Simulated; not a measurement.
# CoC2N2S2, PBE: a self-consistent calculation at fixed positions

Program: an electronic-structure code (development build), plane waves with its own PAW datasets. The cell is a slab in vacuum. It was generated, and needn't be a real material.

## Input

Lengths are in Å, energies in eV and positions fractional. Keys for the starting density, mixing and convergence are left out.

```yaml
crystal:
  lattice:
    - [6.31827, 0.0, 0.0]
    - [1.502604, -5.604567, 0.0]
    - [0.0, 0.0, 11.4473]
  atoms:
    - { symbol: Co, position: [0.033103, 0.877984, 0.157712] }
    - { symbol: C, position: [0.799795, 0.467047, 0.080059] }
    - { symbol: C, position: [0.263604, 0.287175, 0.234397] }
    - { symbol: "N", position: [0.839527, 0.645374, 0.114647] }
    - { symbol: "N", position: [0.206787, 0.116819, 0.203701] }
    - { symbol: S, position: [0.731498, 0.218656, 0.035181] }
    - { symbol: S, position: [0.317671, 0.548564, 0.275657] }
kpoints:
  mp_grid: { grid: [3, 3, 1], shift: [0.5, 0.0, 0.0] }
magnetization:
  spin_polarized: false
scf:
  occupations: { method: fermi_dirac }
  lower_state_search: "off"
hamiltonian:
  pseudopotentials: { kind: paw }
  xc: pbe
basis:
  ecutwfc: 420
```

## Result

- Free energy: -8196.4145 eV per cell, -1170.9164 eV per atom (its zero depends on the PAW datasets)
- Energy extrapolated to zero smearing: -8196.2805 eV per cell
- Valence electrons: 47
- k-points at the start of the run: 5
- Spin: not polarised

Electrons near each atom are the smooth valence density's integral over a sphere (radii in Å: Co 1.39, C 1.06, N 1.02, S 1.32). The spheres may overlap, only waves up to 11 Å⁻¹ are summed, and the values aren't ionic charges.

| Atom | Electrons |
|---|---|
| Co 1 | 16.10 |
| C 2 | 4.67 |
| C 3 | 4.67 |
| N 4 | 5.23 |
| N 5 | 5.25 |
| S 6 | 5.45 |
| S 7 | 5.43 |

Long-wave Fourier components of the smooth valence density, as its integral over the cell times exp(-iG·r), in electrons:

| h k l | d, Å | Re | Im |
|---|---|---|---|
| 0 0 1 | 11.447 | 22.4 | -34.1 |
| 1 0 0 | 6.103 | 17.0 | -3.47 |
| 0 0 2 | 5.724 | -11.0 | -25.0 |
| 0 1 0 | 5.605 | 3.96 | 4.02 |
| 1 0 1 | 5.385 | 1.78 | -5.89 |
| 1 0 -1 | 5.385 | 19.9 | 20.7 |
| 0 1 1 | 5.034 | 8.72 | -2.03 |
| 0 1 -1 | 5.034 | -1.58 | 6.16 |
| 1 1 0 | 4.792 | 10.0 | 5.98 |
| 1 1 1 | 4.420 | 11.2 | -5.22 |
| 1 1 -1 | 4.420 | 0.52 | 7.28 |
| 1 0 2 | 4.175 | -1.28 | -0.51 |
| 1 0 -2 | 4.175 | -7.41 | 32.3 |
| 0 1 2 | 4.005 | 4.04 | -10.8 |

This state isn't known to be the ground state.
